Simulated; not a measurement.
# Eu2O4V, PBE: a self-consistent calculation at fixed positions

Program: an electronic-structure code (development build), plane waves with its own PAW datasets. The cell matches entry 1521813 of the Crystallography Open Database, at 0.979 times its volume per atom.

## Input

Lengths are in Å, energies in eV and positions fractional. Keys for the starting density, mixing and convergence are left out.

```yaml
crystal:
  lattice:
    - [0.0, 3.827525, 0.0]
    - [3.827525, 0.0, 0.0]
    - [1.913763, 1.913763, -6.10879]
  atoms:
    - { symbol: Eu, position: [0.356, 0.356, 0.288] }
    - { symbol: Eu, position: [0.644, 0.644, 0.712] }
    - { symbol: O, position: [0.5, 0.0, 0.0] }
    - { symbol: O, position: [0.0, 0.5, 0.0] }
    - { symbol: V, position: [0.0, 0.0, 0.0] }
    - { symbol: O, position: [0.166, 0.166, 0.668] }
    - { symbol: O, position: [0.834, 0.834, 0.332] }
kpoints:
  mp_grid: { grid: [5, 5, 3], shift: [0.0, 0.0, 0.0] }
magnetization:
  spin_polarized: false
scf:
  occupations: { method: fermi_dirac }
  lower_state_search: "off"
hamiltonian:
  pseudopotentials: { kind: paw }
  xc: pbe
basis:
  ecutwfc: 420
```

## Result

- Free energy: -22712.0784 eV per cell, -3244.5826 eV per atom (its zero depends on the PAW datasets)
- Energy extrapolated to zero smearing: -22711.3051 eV per cell
- Valence electrons: 71
- k-points at the start of the run: 24
- Spin: not polarised

Electrons near each atom are the smooth valence density's integral over a sphere (radii in Å: Eu 1.40, O 0.95, V 1.40). The spheres may overlap, only waves up to 11 Å⁻¹ are summed, and the values aren't ionic charges.

| Atom | Electrons |
|---|---|
| Eu 1 | 14.78 |
| Eu 2 | 14.78 |
| O 3 | 5.77 |
| O 4 | 5.77 |
| V 5 | 13.45 |
| O 6 | 5.64 |
| O 7 | 5.64 |

Long-wave Fourier components of the smooth valence density, as its integral over the cell times exp(-iG·r), in electrons:

| h k l | d, Å | Re | Im |
|---|---|---|---|
| 0 0 1 | 6.109 | 10.3 | 0.00 |
| 0 1 0 | 3.652 | 0.46 | 0.00 |
| 0 1 1 | 3.652 | 0.46 | 0.00 |
| 1 0 0 | 3.652 | 0.46 | 0.00 |
| 1 0 1 | 3.652 | 0.46 | 0.00 |
| 0 0 2 | 3.054 | -4.65 | 0.00 |
| 0 1 2 | 2.789 | 15.7 | 0.00 |
| 0 1 -1 | 2.789 | 15.7 | 0.00 |
| 1 0 2 | 2.789 | 15.7 | 0.00 |
| 1 0 -1 | 2.789 | 15.7 | 0.00 |
| 1 1 1 | 2.707 | 25.3 | 0.00 |
| 1 -1 0 | 2.707 | 25.3 | 0.00 |
| 1 1 2 | 2.474 | -8.27 | 0.00 |
| 1 1 0 | 2.474 | -8.27 | 0.00 |

This state isn't known to be the ground state.
